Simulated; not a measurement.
# V4Te4, a composed functional: a self-consistent calculation at fixed positions

Program: an electronic-structure code (development build), plane waves with its own PAW datasets. The cell is strained, with displaced atoms. It was generated, and needn't be a real material.

## Input

Lengths are in Å, energies in eV and positions fractional. Keys for the starting density, mixing and convergence are left out.

```yaml
crystal:
  lattice:
    - [5.826783, 3.414548, 0.040022]
    - [-1.915523, 3.368236, 0.009602]
    - [0.023637, 0.030876, 6.105648]
  atoms:
    - { symbol: V, position: [0.984139, 0.040875, 0.004642] }
    - { symbol: V, position: [0.508694, 0.53071, 0.006874] }
    - { symbol: V, position: [0.005438, 0.016956, 0.513376] }
    - { symbol: V, position: [0.526423, 0.475714, 0.508413] }
    - { symbol: Te, position: [0.159483, 0.516905, 0.261428] }
    - { symbol: Te, position: [0.653254, 0.026247, 0.251478] }
    - { symbol: Te, position: [0.321876, 0.032694, 0.726077] }
    - { symbol: Te, position: [0.861844, 0.494694, 0.746805] }
kpoints:
  mp_grid: { grid: [3, 5, 3], shift: [0.0, 0.5, 0.0] }
magnetization:
  spin_polarized: false
scf:
  occupations: { method: fermi_dirac, width: 0.0595 }
  lower_state_search: "off"
hamiltonian:
  pseudopotentials: { kind: paw }
  xc: { exchange: r2scan, correlation: pbe }
basis:
  ecutwfc: 500
```

## Result

- Free energy: -39643.9617 eV per cell, -4955.4952 eV per atom (its zero depends on the PAW datasets)
- Energy extrapolated to zero smearing: -39643.8829 eV per cell
- Valence electrons: 116
- k-points at the start of the run: 23
- Spin: not polarised

Electrons near each atom are the smooth valence density's integral over a sphere (radii in Å: V 1.40, Te 1.40). The spheres may overlap, only waves up to 11 Å⁻¹ are summed, and the values aren't ionic charges.

| Atom | Electrons |
|---|---|
| V 1 | 12.21 |
| V 2 | 12.05 |
| V 3 | 12.40 |
| V 4 | 12.25 |
| Te 5 | 14.34 |
| Te 6 | 14.44 |
| Te 7 | 14.37 |
| Te 8 | 14.46 |

Long-wave Fourier components of the smooth valence density, as the integral over the cell of the density times exp(-iG·r), in electrons:

| h k l | d, Å | Re | Im |
|---|---|---|---|
| 1 0 0 | 6.753 | 2.64 | 1.11 |
| 0 0 1 | 6.105 | -3.44 | 0.62 |
| 1 0 1 | 4.555 | 1.40 | 5.96 |
| 1 0 -1 | 4.502 | -1.21 | -1.16 |
| 0 1 0 | 3.874 | -0.36 | -6.56 |
| 1 1 0 | 3.380 | 14.0 | -2.74 |
| 2 0 0 | 3.376 | 19.4 | -3.56 |
| 1 -1 0 | 3.342 | 11.8 | -0.02 |
| 0 1 1 | 3.279 | 1.14 | 2.21 |
| 0 1 -1 | 3.264 | -2.77 | 1.81 |
| 0 0 2 | 3.053 | -4.21 | -5.28 |
| 1 1 1 | 2.970 | 32.3 | -4.20 |
| 2 0 1 | 2.969 | -31.9 | 3.91 |
| 1 1 -1 | 2.944 | -30.0 | 1.17 |

This state isn't known to be the ground state.
